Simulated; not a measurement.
# Pb3Sr, r2SCAN: a self-consistent calculation at fixed positions

Program: an electronic-structure code (development build), plane waves with its own PAW datasets. The cell matches entry 1523141 of the Crystallography Open Database, at 1.030 times its volume per atom.

## Input

Lengths are in Å, energies in eV and positions fractional. Keys for the starting density, mixing and convergence are left out.

```yaml
crystal:
  lattice:
    - [5.003952, 0.0, 0.0]
    - [0.0, 5.003952, 0.0]
    - [0.0, 0.0, 5.074644]
  atoms:
    - { symbol: Pb, position: [0.5, 0.5, 0.0] }
    - { symbol: Pb, position: [0.0, 0.5, 0.5] }
    - { symbol: Pb, position: [0.5, 0.0, 0.5] }
    - { symbol: Sr, position: [0.0, 0.0, 0.0] }
kpoints:
  mp_grid: { grid: [4, 4, 4], shift: [0.0, 0.0, 0.0] }
magnetization:
  spin_polarized: false
scf:
  occupations: { method: fermi_dirac }
  lower_state_search: "off"
hamiltonian:
  pseudopotentials: { kind: paw }
  xc: r2scan
basis:
  ecutwfc: 500
```

## Result

- Free energy: -39319.3321 eV per cell, -9829.8330 eV per atom (its zero depends on the PAW datasets)
- Energy extrapolated to zero smearing: -39319.2887 eV per cell
- Valence electrons: 52
- k-points at the start of the run: 18
- Spin: not polarised

Electrons near each atom are the smooth valence density's integral over a sphere (radii in Å: Pb 1.40, Sr 1.40). The spheres may overlap, only waves up to 11 Å⁻¹ are summed, and the values aren't ionic charges.

| Atom | Electrons |
|---|---|
| Pb 1 | 12.01 |
| Pb 2 | 12.01 |
| Pb 3 | 12.01 |
| Sr 4 | 8.04 |

Long-wave Fourier components of the smooth valence density, as its integral over the cell times exp(-iG·r), in electrons:

| h k l | d, Å | Re | Im |
|---|---|---|---|
| 0 0 1 | 5.075 | -3.77 | 0.00 |
| 0 1 0 | 5.004 | -3.76 | 0.00 |
| 1 0 0 | 5.004 | -3.76 | 0.00 |
| 0 1 1 | 3.563 | -3.34 | 0.00 |
| 0 1 -1 | 3.563 | -3.34 | 0.00 |
| 1 0 1 | 3.563 | -3.34 | 0.00 |
| 1 0 -1 | 3.563 | -3.34 | 0.00 |
| 1 1 0 | 3.538 | -3.33 | 0.00 |
| 1 -1 0 | 3.538 | -3.33 | 0.00 |
| 1 1 1 | 2.902 | 26.0 | 0.00 |
| 1 1 -1 | 2.902 | 26.0 | 0.00 |
| 1 -1 1 | 2.902 | 26.0 | 0.00 |
| 1 -1 -1 | 2.902 | 26.0 | 0.00 |
| 0 0 2 | 2.537 | 22.1 | 0.00 |

This state isn't known to be the ground state.
